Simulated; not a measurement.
# Sn4Hg4Sr4, a composed functional: a self-consistent calculation at fixed positions

Program: an electronic-structure code (development build), plane waves with its own PAW datasets. The cell is a known structure type with other elements put in, at an estimated volume. It was generated, and needn't be a real material.

## Input

Lengths are in Å, energies in eV and positions fractional. Keys for the starting density, mixing and convergence are left out.

```yaml
crystal:
  lattice:
    - [8.316561, 0.0, 0.0]
    - [0.0, 5.103905, 0.0]
    - [0.0, 0.0, 9.564885]
  atoms:
    - { symbol: Sn, position: [0.2619, 0.25, 0.3898] }
    - { symbol: Sn, position: [0.2381, 0.75, 0.8898] }
    - { symbol: Sn, position: [0.7619, 0.25, 0.1102] }
    - { symbol: Sn, position: [0.7381, 0.75, 0.6102] }
    - { symbol: Hg, position: [0.1507, 0.25, 0.0708] }
    - { symbol: Hg, position: [0.3493, 0.75, 0.5708] }
    - { symbol: Hg, position: [0.6507, 0.25, 0.4292] }
    - { symbol: Hg, position: [0.8493, 0.75, 0.9292] }
    - { symbol: Sr, position: [0.0215, 0.25, 0.6811] }
    - { symbol: Sr, position: [0.4785, 0.75, 0.1811] }
    - { symbol: Sr, position: [0.5215, 0.25, 0.8189] }
    - { symbol: Sr, position: [0.9785, 0.75, 0.3189] }
kpoints:
  mp_grid: { grid: [2, 4, 2], shift: [0.5, 0.5, 0.5] }
magnetization:
  spin_polarized: false
scf:
  occupations: { method: fermi_dirac }
  lower_state_search: "off"
hamiltonian:
  pseudopotentials: { kind: paw }
  xc: { exchange: r2scan, correlation: pbesol }
basis:
  ecutwfc: 500
```

## Result

- Free energy: -93812.2249 eV per cell, -7817.6854 eV per atom (its zero depends on the PAW datasets)
- Energy extrapolated to zero smearing: -93812.1374 eV per cell
- Valence electrons: 176
- k-points at the start of the run: 2
- Spin: not polarised

Electrons near each atom are the smooth valence density's integral over a sphere (radii in Å: Sn 1.40, Hg 1.40, Sr 1.40). The spheres may overlap, only waves up to 11 Å⁻¹ are summed, and the values aren't ionic charges.

| Atom | Electrons |
|---|---|
| Sn 1 | 12.19 |
| Sn 2 | 12.19 |
| Sn 3 | 12.19 |
| Sn 4 | 12.19 |
| Hg 5 | 18.50 |
| Hg 6 | 18.50 |
| Hg 7 | 18.50 |
| Hg 8 | 18.50 |
| Sr 9 | 7.95 |
| Sr 10 | 7.95 |
| Sr 11 | 7.95 |
| Sr 12 | 7.95 |

Long-wave Fourier components of the smooth valence density, as the integral over the cell of the density times exp(-iG·r), in electrons:

| h k l | d, Å | Re | Im |
|---|---|---|---|
| 1 0 1 | 6.276 | 27.1 | 0.00 |
| 1 0 -1 | 6.276 | 27.1 | 0.00 |
| 0 0 2 | 4.782 | 31.9 | 0.00 |
| 0 1 1 | 4.503 | -31.3 | 0.00 |
| 0 1 -1 | 4.503 | 31.3 | 0.00 |
| 2 0 0 | 4.158 | -36.4 | 0.00 |
| 1 0 2 | 4.146 | -0.97 | 0.00 |
| 1 0 -2 | 4.146 | 0.97 | 0.00 |
| 1 1 1 | 3.960 | -12.1 | 0.00 |
| 1 1 -1 | 3.960 | -12.1 | 0.00 |
| 1 -1 1 | 3.960 | 12.1 | 0.00 |
| 1 -1 -1 | 3.960 | 12.1 | 0.00 |
| 2 0 1 | 3.813 | -14.7 | 0.00 |
| 2 0 -1 | 3.813 | 14.7 | 0.00 |

This state isn't known to be the ground state.
